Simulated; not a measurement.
# Cu8BaS6, BLYP: a self-consistent calculation at fixed positions

Program: an electronic-structure code (development build), plane waves with its own PAW datasets. The cell is a crystal's, with a point defect. It was generated, and needn't be a real material.

## Input

Lengths are in Å, energies in eV and positions fractional. Keys for the starting density, mixing and convergence are left out.

```yaml
crystal:
  lattice:
    - [4.064891, -0.005594, -0.038489]
    - [2.042, -6.725851, -0.0515]
    - [0.098379, -0.04827, -10.235516]
  atoms:
    - { symbol: Cu, position: [0.098525, 0.789334, 0.47306] }
    - { symbol: Cu, position: [0.898571, 0.213634, 0.969101] }
    - { symbol: Cu, position: [0.898762, 0.200907, 0.534894] }
    - { symbol: Cu, position: [0.112981, 0.789121, 0.031218] }
    - { symbol: Ba, position: [0.243892, 0.501518, 0.75174] }
    - { symbol: S, position: [0.074467, 0.873111, 0.252251] }
    - { symbol: S, position: [0.945373, 0.140084, 0.753854] }
    - { symbol: S, position: [0.638627, 0.697709, 0.551666] }
    - { symbol: S, position: [0.337231, 0.299209, 0.052297] }
    - { symbol: S, position: [0.354262, 0.299255, 0.445954] }
    - { symbol: S, position: [0.656122, 0.694102, 0.946986] }
    - { symbol: Cu, position: [0.504061, 0.0028, 0.624496] }
    - { symbol: Cu, position: [0.499737, 0.994662, 0.128557] }
    - { symbol: Cu, position: [0.516127, 0.997746, 0.370225] }
    - { symbol: Cu, position: [0.484134, 0.008476, 0.873129] }
kpoints:
  mp_grid: { grid: [5, 3, 2], shift: [0.0, 0.0, 0.5] }
magnetization:
  spin_polarized: false
scf:
  occupations: { method: cold, width: 0.0629 }
  lower_state_search: "off"
hamiltonian:
  pseudopotentials: { kind: paw }
  xc: blyp
basis:
  ecutwfc: 420
```

## Result

- Free energy: -64486.7354 eV per cell, -4299.1157 eV per atom (its zero depends on the PAW datasets)
- Energy extrapolated to zero smearing: -64486.7358 eV per cell
- Valence electrons: 198
- k-points at the start of the run: 15
- Spin: not polarised

Electrons near each atom are the smooth valence density's integral over a sphere (radii in Å: Cu 1.40, Ba 1.40, S 1.32). The spheres may overlap, only waves up to 11 Å⁻¹ are summed, and the values aren't ionic charges.

| Atom | Electrons |
|---|---|
| Cu 1 | 18.70 |
| Cu 2 | 18.77 |
| Cu 3 | 18.70 |
| Cu 4 | 18.65 |
| Ba 5 | 7.42 |
| S 6 | 5.39 |
| S 7 | 5.50 |
| S 8 | 5.49 |
| S 9 | 5.41 |
| S 10 | 5.37 |
| S 11 | 5.45 |
| Cu 12 | 18.70 |
| Cu 13 | 18.69 |
| Cu 14 | 18.69 |
| Cu 15 | 18.69 |

Long-wave Fourier components of the smooth valence density, as its integral over the cell times exp(-iG·r), in electrons:

| h k l | d, Å | Re | Im |
|---|---|---|---|
| 0 0 1 | 10.234 | 0.07 | 9.06 |
| 0 1 0 | 6.723 | 82.0 | -0.50 |
| 0 1 1 | 5.643 | 14.0 | -8.38 |
| 0 1 -1 | 5.595 | -17.1 | 6.52 |
| 0 0 2 | 5.117 | 59.9 | -1.03 |
| 0 1 2 | 4.090 | 10.8 | -0.02 |
| 0 1 -2 | 4.053 | 8.38 | 1.86 |
| 1 1 0 | 3.893 | -15.7 | 4.55 |
| 1 0 0 | 3.888 | -14.7 | -5.85 |
| 1 1 1 | 3.665 | 9.72 | -3.88 |
| 1 0 1 | 3.653 | -7.36 | -2.10 |
| 1 0 -1 | 3.616 | 6.98 | -4.88 |
| 1 1 -1 | 3.614 | -10.4 | -5.13 |
| 0 0 3 | 3.411 | -0.45 | -0.69 |

This state isn't known to be the ground state.
